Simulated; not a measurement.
# O6HfNa2H6, a composed functional: a self-consistent calculation at fixed positions

Program: an electronic-structure code (development build), plane waves with its own PAW datasets. The cell is strained, with displaced atoms. It was generated, and needn't be a real material.

## Input

Lengths are in Å, energies in eV and positions fractional. Keys for the starting density, mixing and convergence are left out.

```yaml
crystal:
  lattice:
    - [3.165407, 1.737911, 4.662046]
    - [-2.879066, 1.703948, 4.493021]
    - [0.113758, -3.29976, 4.525545]
  atoms:
    - { symbol: O, position: [0.593194, 0.862107, 0.284951] }
    - { symbol: O, position: [0.299889, 0.602288, 0.84883] }
    - { symbol: O, position: [0.879133, 0.279553, 0.572677] }
    - { symbol: O, position: [0.419442, 0.128516, 0.714364] }
    - { symbol: O, position: [0.709846, 0.415853, 0.135328] }
    - { symbol: O, position: [0.136276, 0.71539, 0.403219] }
    - { symbol: Hf, position: [0.500717, 0.51148, 0.496992] }
    - { symbol: Na, position: [0.837767, 0.824202, 0.834195] }
    - { symbol: Na, position: [0.159965, 0.183828, 0.158405] }
    - { symbol: H, position: [0.643004, 0.941113, 0.373696] }
    - { symbol: H, position: [0.373816, 0.63966, 0.928409] }
    - { symbol: H, position: [0.959865, 0.361423, 0.631692] }
    - { symbol: H, position: [0.374558, 0.040756, 0.634388] }
    - { symbol: H, position: [0.649288, 0.354818, 0.050521] }
    - { symbol: H, position: [0.056601, 0.636783, 0.354193] }
kpoints:
  mp_grid: { grid: [4, 4, 4], shift: [0.0, 0.5, 0.0] }
magnetization:
  spin_polarized: false
scf:
  occupations: { method: cold, width: 0.0149 }
  lower_state_search: "off"
hamiltonian:
  pseudopotentials: { kind: paw }
  xc: { exchange: r2scan, correlation: pbe }
basis:
  ecutwfc: 500
```

## Result

- Free energy: -22225.9266 eV per cell, -1481.7284 eV per atom (its zero depends on the PAW datasets)
- Energy extrapolated to zero smearing: -22225.9266 eV per cell
- Valence electrons: 86
- k-points at the start of the run: 32
- Spin: not polarised

Electrons near each atom are the smooth valence density's integral over a sphere (radii in Å: O 0.95, Hf 1.40, Na 1.40, H 0.66). The spheres may overlap, only waves up to 11 Å⁻¹ are summed, and the values aren't ionic charges.

| Atom | Electrons |
|---|---|
| O 1 | 5.97 |
| O 2 | 6.08 |
| O 3 | 5.87 |
| O 4 | 5.94 |
| O 5 | 6.00 |
| O 6 | 5.93 |
| Hf 7 | 24.72 |
| Na 8 | 8.43 |
| Na 9 | 8.44 |
| H 10 | 0.99 |
| H 11 | 1.30 |
| H 12 | 0.95 |
| H 13 | 1.05 |
| H 14 | 1.12 |
| H 15 | 1.10 |

Long-wave Fourier components of the smooth valence density, as its integral over the cell times exp(-iG·r), in electrons:

| h k l | d, Å | Re | Im |
|---|---|---|---|
| 1 0 0 | 4.957 | -18.8 | 0.29 |
| 0 1 0 | 4.759 | -19.2 | 2.11 |
| 0 0 1 | 4.681 | -18.8 | -0.51 |
| 1 1 1 | 4.554 | -34.4 | 1.05 |
| 1 0 1 | 4.190 | 16.9 | -0.45 |
| 1 1 0 | 4.085 | 15.8 | -2.27 |
| 0 1 1 | 4.023 | 14.8 | -0.14 |
| 1 -1 0 | 3.018 | 17.0 | 2.26 |
| 1 0 -1 | 2.940 | 15.7 | 0.62 |
| 2 1 1 | 2.936 | 7.48 | -1.49 |
| 0 1 -1 | 2.914 | 17.3 | -2.20 |
| 1 1 2 | 2.798 | 7.13 | -1.40 |
| 1 2 1 | 2.797 | 7.79 | -1.25 |
| 2 0 1 | 2.585 | -49.6 | 0.33 |

This state isn't known to be the ground state.
